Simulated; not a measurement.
# Ni2Th, PBE: a self-consistent calculation at fixed positions

Program: an electronic-structure code (development build), plane waves with its own PAW datasets. The cell matches entry 2310350 of the Crystallography Open Database, at 0.985 times its volume per atom.

## Input

Lengths are in Å, energies in eV and positions fractional. Keys for the starting density, mixing and convergence are left out.

```yaml
crystal:
  lattice:
    - [1.969685, 3.411594, 0.0]
    - [-1.969685, 3.411594, 0.0]
    - [0.0, 0.0, 3.823974]
  atoms:
    - { symbol: Ni, position: [0.3333, 0.3334, 0.5] }
    - { symbol: Ni, position: [0.6666, 0.6667, 0.5] }
    - { symbol: Th, position: [0.0, 0.0, 0.0] }
kpoints:
  mp_grid: { grid: [5, 5, 5], shift: [0.0, 0.0, 0.5] }
magnetization:
  spin_polarized: false
scf:
  occupations: { method: methfessel_paxton, width: 0.0221 }
  lower_state_search: "off"
hamiltonian:
  pseudopotentials: { kind: paw }
  xc: pbe
basis:
  ecutwfc: 420
```

## Result

- Free energy: -24914.1880 eV per cell, -8304.7293 eV per atom (its zero depends on the PAW datasets)
- Energy extrapolated to zero smearing: -24914.1878 eV per cell
- Valence electrons: 48
- k-points at the start of the run: 27
- Spin: not polarised

Electrons near each atom are the smooth valence density's integral over a sphere (radii in Å: Ni 1.38, Th 1.40). The spheres may overlap, only waves up to 11 Å⁻¹ are summed, and the values aren't ionic charges.

| Atom | Electrons |
|---|---|
| Ni 1 | 18.04 |
| Ni 2 | 18.04 |
| Th 3 | 8.59 |

Long-wave Fourier components of the smooth valence density, as its integral over the cell times exp(-iG·r), in electrons:

| h k l | d, Å | Re | Im |
|---|---|---|---|
| 0 0 1 | 3.824 | -24.3 | 0.00 |
| 1 0 0 | 3.412 | -9.59 | 0.00 |
| 0 1 0 | 3.412 | -9.59 | 0.00 |
| 1 1 0 | 3.412 | -9.58 | 0.00 |
| 0 1 1 | 2.546 | 15.0 | 0.00 |
| 0 1 -1 | 2.546 | 15.0 | 0.00 |
| 1 0 1 | 2.546 | 15.0 | 0.00 |
| 1 0 -1 | 2.546 | 15.0 | 0.00 |
| 1 1 1 | 2.546 | 15.0 | 0.00 |
| 1 1 -1 | 2.546 | 15.0 | 0.00 |
| 1 -1 0 | 1.970 | 21.6 | 0.01 |
| 2 1 0 | 1.970 | 21.6 | 0.01 |
| 1 2 0 | 1.970 | 21.6 | -0.01 |
| 0 0 2 | 1.912 | 20.8 | 0.00 |

This state isn't known to be the ground state.
